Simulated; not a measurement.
# F4P2N2, a composed functional: a self-consistent calculation at fixed positions

Program: an electronic-structure code (development build), plane waves with its own PAW datasets. The cell matches entry 4344111 of the Crystallography Open Database, at 1.006 times its volume per atom.

## Input

Lengths are in Å, energies in eV and positions fractional. Keys for the starting density, mixing and convergence are left out.

```yaml
crystal:
  lattice:
    - [4.353238, 2.6951, 0.0]
    - [4.353238, -2.6951, 0.0]
    - [0.0, 0.0, -4.869214]
  atoms:
    - { symbol: F, position: [0.424, 0.826, 0.932] }
    - { symbol: F, position: [0.576, 0.174, 0.432] }
    - { symbol: F, position: [0.174, 0.576, 0.932] }
    - { symbol: F, position: [0.826, 0.424, 0.432] }
    - { symbol: P, position: [0.129, 0.871, 0.0] }
    - { symbol: P, position: [0.871, 0.129, 0.5] }
    - { symbol: "N", position: [0.915, 0.085, 0.797] }
    - { symbol: "N", position: [0.085, 0.915, 0.297] }
kpoints:
  mp_grid: { grid: [3, 3, 2], shift: [0, 0, 0] }
magnetization:
  spin_polarized: false
scf:
  occupations: { method: fermi_dirac, width: 0.0741 }
hamiltonian:
  pseudopotentials: { kind: paw }
  xc:
    exchange: pbe
    correlation: pbe
    exx: { coeff: 0.256, omega: 0.292 }
basis:
  ecutwfc: 420
```

## Result

The hybrid ran on the mesh above. Its free energy and density were then corrected to a 4×4×4 mesh, by adding the change that a PBE run showed between the two meshes.

- Free energy: -5514.6828 eV per cell, -689.3354 eV per atom (its zero depends on the PAW datasets)
- Valence electrons: 48
- k-points at the start of the run: 8
- Spin: not polarised

Electrons near each atom are the smooth valence density's integral over a sphere (radii in Å: F 0.96, P 1.39, N 1.02). The spheres may overlap, only waves up to 11 Å⁻¹ are summed, and the values aren't ionic charges.

| Atom | Electrons |
|---|---|
| F 1 | 6.96 |
| F 2 | 6.96 |
| F 3 | 6.96 |
| F 4 | 6.96 |
| P 5 | 11.16 |
| P 6 | 11.16 |
| N 7 | 5.70 |
| N 8 | 5.70 |

Long-wave Fourier components of the smooth valence density, as its integral over the cell times exp(-iG·r), in electrons:

| h k l | d, Å | Re | Im |
|---|---|---|---|
| 0 1 0 | 4.583 | 6.15 | 0.00 |
| 1 0 0 | 4.583 | 6.15 | 0.00 |
| 1 1 0 | 4.353 | 14.1 | 0.00 |
| 0 1 1 | 3.337 | -2.58 | 15.5 |
| 0 1 -1 | 3.337 | 2.58 | 15.5 |
| 1 0 1 | 3.337 | 2.58 | -15.5 |
| 1 0 -1 | 3.337 | -2.58 | -15.5 |
| 1 -1 0 | 2.695 | -13.7 | 0.00 |
| 1 2 0 | 2.555 | 11.1 | 0.00 |
| 2 1 0 | 2.555 | 11.1 | 0.00 |
| 0 0 2 | 2.435 | 9.23 | 17.7 |
| 1 -1 1 | 2.358 | -9.19 | 9.62 |
| 1 -1 -1 | 2.358 | 9.19 | 9.62 |
| 0 2 0 | 2.292 | 2.74 | 0.00 |

This state isn't known to be the ground state.
